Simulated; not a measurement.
# P2K4Be, PBE: a self-consistent calculation at fixed positions

Program: an electronic-structure code (development build), plane waves with its own PAW datasets. The cell is strained, with displaced atoms. It was generated, and needn't be a real material.

## Input

Lengths are in Å, energies in eV and positions fractional. Keys for the starting density, mixing and convergence are left out.

```yaml
crystal:
  lattice:
    - [5.592451, 0.016269, 0.05579]
    - [-2.782136, 4.891999, -0.12385]
    - [0.074246, -3.432858, 8.584514]
  atoms:
    - { symbol: P, position: [0.097555, 0.197666, 0.245179] }
    - { symbol: P, position: [0.945414, 0.854063, 0.791478] }
    - { symbol: K, position: [0.415685, 0.785275, 0.134826] }
    - { symbol: K, position: [0.574799, 0.208008, 0.853264] }
    - { symbol: K, position: [0.162363, 0.429517, 0.632158] }
    - { symbol: K, position: [0.821693, 0.591056, 0.3728] }
    - { symbol: Be, position: [0.009602, 0.995931, 0.978773] }
kpoints:
  mp_grid: { grid: [4, 4, 2], shift: [0.5, 0.5, 0.0] }
magnetization:
  spin_polarized: false
scf:
  occupations: { method: fermi_dirac }
  lower_state_search: "off"
hamiltonian:
  pseudopotentials: { kind: paw }
  xc: pbe
basis:
  ecutwfc: 420
```

## Result

- Free energy: -7755.8946 eV per cell, -1107.9849 eV per atom (its zero depends on the PAW datasets)
- Energy extrapolated to zero smearing: -7755.8931 eV per cell
- Valence electrons: 48
- k-points at the start of the run: 16
- Spin: not polarised

Electrons near each atom are the smooth valence density's integral over a sphere (radii in Å: P 1.39, K 1.40, Be 1.31). The spheres may overlap, only waves up to 11 Å⁻¹ are summed, and the values aren't ionic charges.

| Atom | Electrons |
|---|---|
| P 1 | 4.30 |
| P 2 | 4.77 |
| K 3 | 7.84 |
| K 4 | 7.85 |
| K 5 | 7.84 |
| K 6 | 7.84 |
| Be 7 | 2.59 |

Long-wave Fourier components of the smooth valence density, as its integral over the cell times exp(-iG·r), in electrons:

| h k l | d, Å | Re | Im |
|---|---|---|---|
| 0 0 1 | 8.514 | 2.23 | 0.49 |
| 0 1 -1 | 4.845 | 3.44 | -0.52 |
| 1 0 0 | 4.781 | 2.35 | -0.97 |
| 1 -1 0 | 4.726 | -1.80 | -0.05 |
| 1 -1 1 | 4.584 | -1.90 | -1.18 |
| 1 0 -1 | 4.553 | -10.1 | -1.20 |
| 0 1 0 | 4.514 | -4.00 | 0.39 |
| 0 0 2 | 4.257 | -8.54 | 1.69 |
| 0 1 -2 | 3.962 | -6.01 | 0.05 |
| 1 0 1 | 3.868 | -8.43 | 0.02 |
| 1 -1 -1 | 3.792 | -5.07 | 0.85 |
| 1 -1 2 | 3.581 | 19.1 | 2.69 |
| 1 0 -2 | 3.528 | 14.3 | -0.24 |
| 0 1 1 | 3.468 | 18.1 | 1.01 |

This state isn't known to be the ground state.
